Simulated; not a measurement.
# CsCl3Cd, RPBE: a self-consistent calculation at fixed positions

Program: an electronic-structure code (development build), plane waves with its own PAW datasets. The cell is a crystal's, with a point defect. It was generated, and needn't be a real material.

## Input

Lengths are in Å, energies in eV and positions fractional. Keys for the starting density, mixing and convergence are left out.

```yaml
crystal:
  lattice:
    - [5.537126, 0.222308, -0.120005]
    - [0.222308, 5.224623, 0.10972]
    - [-0.120005, 0.10972, 5.206355]
  atoms:
    - { symbol: Cs, position: [0.00062, 0.008838, 0.015873] }
    - { symbol: Cl, position: [0.503721, 0.490499, 0.516963] }
    - { symbol: Cl, position: [0.000682, 0.492591, 0.513724] }
    - { symbol: Cd, position: [0.503548, 0.983967, 0.524642] }
    - { symbol: Cl, position: [0.503205, 0.496865, 0.00112] }
kpoints:
  mp_grid: { grid: [3, 4, 4], shift: [0.5, 0.0, 0.0] }
magnetization:
  spin_polarized: false
scf:
  occupations: { method: fermi_dirac, width: 0.0114 }
  lower_state_search: "off"
hamiltonian:
  pseudopotentials: { kind: paw }
  xc: rpbe
basis:
  ecutwfc: 420
```

## Result

- Free energy: -17194.9192 eV per cell, -3438.9838 eV per atom (its zero depends on the PAW datasets)
- Energy extrapolated to zero smearing: -17194.9159 eV per cell
- Valence electrons: 50
- k-points at the start of the run: 26
- Spin: not polarised

Electrons near each atom are the smooth valence density's integral over a sphere (radii in Å: Cs 1.40, Cl 1.28, Cd 1.40). The spheres may overlap, only waves up to 11 Å⁻¹ are summed, and the values aren't ionic charges.

| Atom | Electrons |
|---|---|
| Cs 1 | 6.70 |
| Cl 2 | 6.16 |
| Cl 3 | 6.16 |
| Cd 4 | 18.60 |
| Cl 5 | 6.16 |

Long-wave Fourier components of the smooth valence density, as its integral over the cell times exp(-iG·r), in electrons:

| h k l | d, Å | Re | Im |
|---|---|---|---|
| 1 0 0 | 5.518 | -16.8 | 0.59 |
| 0 1 0 | 5.208 | 5.96 | 0.68 |
| 0 0 1 | 5.199 | -16.5 | 3.08 |
| 1 1 0 | 3.957 | -6.33 | -1.53 |
| 1 0 -1 | 3.877 | 15.0 | 2.52 |
| 0 1 1 | 3.764 | -6.48 | -0.27 |
| 1 0 1 | 3.697 | 14.5 | -3.13 |
| 1 -1 0 | 3.638 | -6.51 | 1.75 |
| 0 1 -1 | 3.599 | -6.18 | -2.43 |
| 1 1 1 | 3.149 | 21.0 | -1.53 |
| 1 1 -1 | 3.148 | 20.7 | 3.34 |
| 1 -1 -1 | 3.072 | 20.5 | 0.85 |
| 1 -1 1 | 2.897 | 18.8 | -3.76 |
| 2 0 0 | 2.759 | 24.4 | -0.88 |

This state isn't known to be the ground state.
